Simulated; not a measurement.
# S8Cu4Sm4, PBE: a self-consistent calculation at fixed positions

Program: an electronic-structure code (development build), plane waves with its own PAW datasets. The cell is a known structure type with other elements put in, then strained and with its atoms displaced. It was generated, and needn't be a real material.

## Input

Lengths are in Å, energies in eV and positions fractional. Keys for the starting density, mixing and convergence are left out.

```yaml
crystal:
  lattice:
    - [6.591942, 0.065604, 0.017801]
    - [0.072661, 7.381893, 0.050322]
    - [-0.84759, 0.039215, 6.722312]
  atoms:
    - { symbol: S, position: [0.083241, 0.39297, 0.296628] }
    - { symbol: S, position: [0.882062, 0.915232, 0.200707] }
    - { symbol: S, position: [0.929505, 0.596031, 0.69585] }
    - { symbol: S, position: [0.076732, 0.06373, 0.733425] }
    - { symbol: Cu, position: [0.076341, 0.710444, 0.051032] }
    - { symbol: Cu, position: [0.890339, 0.117479, 0.444931] }
    - { symbol: Cu, position: [0.95561, 0.342021, 0.952076] }
    - { symbol: Cu, position: [0.086581, 0.826689, 0.567179] }
    - { symbol: Sm, position: [0.330802, 0.067971, 0.239665] }
    - { symbol: Sm, position: [0.707, 0.488678, 0.343143] }
    - { symbol: Sm, position: [0.670828, 0.986815, 0.791279] }
    - { symbol: Sm, position: [0.341262, 0.438675, 0.695466] }
    - { symbol: S, position: [0.569205, 0.306188, 0.010771] }
    - { symbol: S, position: [0.458544, 0.803908, 0.499192] }
    - { symbol: S, position: [0.405477, 0.722655, 0.961475] }
    - { symbol: S, position: [0.582344, 0.223389, 0.499701] }
kpoints:
  mp_grid: { grid: [3, 3, 3], shift: [0.0, 0.5, 0.5] }
magnetization:
  spin_polarized: false
scf:
  occupations: { method: fermi_dirac }
  lower_state_search: "off"
hamiltonian:
  pseudopotentials: { kind: paw }
  xc: pbe
basis:
  ecutwfc: 420
```

## Result

- Free energy: -66694.9365 eV per cell, -4168.4335 eV per atom (its zero depends on the PAW datasets)
- Energy extrapolated to zero smearing: -66693.3706 eV per cell
- Valence electrons: 188
- k-points at the start of the run: 14
- Spin: not polarised

Electrons near each atom are the smooth valence density's integral over a sphere (radii in Å: S 1.32, Cu 1.40, Sm 1.40). The spheres may overlap, only waves up to 11 Å⁻¹ are summed, and the values aren't ionic charges.

| Atom | Electrons |
|---|---|
| S 1 | 5.35 |
| S 2 | 5.36 |
| S 3 | 5.39 |
| S 4 | 5.52 |
| Cu 5 | 18.42 |
| Cu 6 | 18.96 |
| Cu 7 | 18.27 |
| Cu 8 | 18.80 |
| Sm 9 | 13.68 |
| Sm 10 | 13.85 |
| Sm 11 | 13.71 |
| Sm 12 | 13.71 |
| S 13 | 5.42 |
| S 14 | 5.39 |
| S 15 | 5.29 |
| S 16 | 5.76 |

Long-wave Fourier components of the smooth valence density, as the integral over the cell of the density times exp(-iG·r), in electrons:

| h k l | d, Å | Re | Im |
|---|---|---|---|
| 0 1 0 | 7.380 | 7.98 | -4.28 |
| 0 0 1 | 6.724 | -9.16 | 2.96 |
| 1 0 0 | 6.541 | 36.8 | 1.77 |
| 1 0 -1 | 5.005 | 1.53 | -5.30 |
| 0 1 1 | 5.005 | -24.7 | 0.10 |
| 1 1 0 | 4.948 | 23.2 | 12.3 |
| 0 1 -1 | 4.937 | -13.5 | 4.24 |
| 1 -1 0 | 4.844 | -18.9 | -6.82 |
| 1 0 1 | 4.425 | 8.46 | -7.61 |
| 1 1 -1 | 4.154 | -4.53 | -2.38 |
| 1 -1 -1 | 4.131 | 0.06 | 2.58 |
| 1 1 1 | 3.835 | -47.7 | 0.14 |
| 1 -1 1 | 3.756 | -46.1 | 4.73 |
| 0 2 0 | 3.690 | 0.75 | 9.73 |

This state isn't known to be the ground state. Spin polarisation was switched off, and a magnetic state may lie much lower.
